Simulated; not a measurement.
# TePtF6, a composed functional: a self-consistent calculation at fixed positions

Program: an electronic-structure code (development build), plane waves with its own PAW datasets. The cell is a known structure type with other elements put in, then strained and with its atoms displaced. It was generated, and needn't be a real material.

## Input

Lengths are in Å, energies in eV and positions fractional. Keys for the starting density, mixing and convergence are left out.

```yaml
crystal:
  lattice:
    - [5.299456, 0.037881, -0.003648]
    - [-2.616923, 4.556531, 0.032224]
    - [-0.025326, -3.01706, 4.934283]
  atoms:
    - { symbol: Te, position: [0.993952, 0.987702, 0.984471] }
    - { symbol: Pt, position: [0.53983, 0.016221, 0.509212] }
    - { symbol: F, position: [0.225942, 0.110579, 0.723614] }
    - { symbol: F, position: [0.49905, 0.770845, 0.742606] }
    - { symbol: F, position: [0.872899, 0.425009, 0.700968] }
    - { symbol: F, position: [0.754886, 0.881805, 0.304373] }
    - { symbol: F, position: [0.419579, 0.135552, 0.238319] }
    - { symbol: F, position: [0.08928, 0.530476, 0.23722] }
kpoints:
  mp_grid: { grid: [4, 5, 4], shift: [0.0, 0.0, 0.0] }
magnetization:
  spin_polarized: false
scf:
  occupations: { method: fermi_dirac, width: 0.0629 }
  lower_state_search: "off"
hamiltonian:
  pseudopotentials: { kind: paw }
  xc: { exchange: { b88: 0.43, rpw86: 0.57 }, correlation: lda }
basis:
  ecutwfc: 420
```

## Result

- Free energy: -24679.9694 eV per cell, -3084.9962 eV per atom (its zero depends on the PAW datasets)
- Energy extrapolated to zero smearing: -24679.9440 eV per cell
- Valence electrons: 76
- k-points at the start of the run: 42
- Spin: not polarised

Electrons near each atom are the smooth valence density's integral over a sphere (radii in Å: Te 1.40, Pt 1.40, F 0.96). The spheres may overlap, only waves up to 11 Å⁻¹ are summed, and the values aren't ionic charges.

| Atom | Electrons |
|---|---|
| Te 1 | 13.63 |
| Pt 2 | 17.56 |
| F 3 | 6.69 |
| F 4 | 6.65 |
| F 5 | 6.86 |
| F 6 | 6.81 |
| F 7 | 6.67 |
| F 8 | 6.64 |

Long-wave Fourier components of the smooth valence density, as its integral over the cell times exp(-iG·r), in electrons:

| h k l | d, Å | Re | Im |
|---|---|---|---|
| 0 0 1 | 4.954 | -6.58 | 2.02 |
| 1 0 0 | 4.414 | -2.63 | 1.96 |
| 1 -1 0 | 4.367 | -6.80 | 2.27 |
| 0 1 -1 | 4.356 | -3.72 | 1.99 |
| 0 1 0 | 3.919 | 26.3 | -0.34 |
| 1 0 -1 | 3.911 | 21.1 | -4.74 |
| 1 -1 1 | 3.871 | 22.4 | -1.58 |
| 1 0 1 | 2.902 | 18.9 | -5.47 |
| 1 -1 -1 | 2.891 | 18.3 | -3.77 |
| 0 1 -2 | 2.865 | 21.7 | -4.91 |
| 1 1 -1 | 2.660 | -3.88 | -8.00 |
| 2 -1 0 | 2.650 | 4.86 | -4.99 |
| 1 -2 1 | 2.627 | 8.72 | 0.45 |
| 0 1 1 | 2.508 | -1.04 | 0.87 |

This state isn't known to be the ground state.
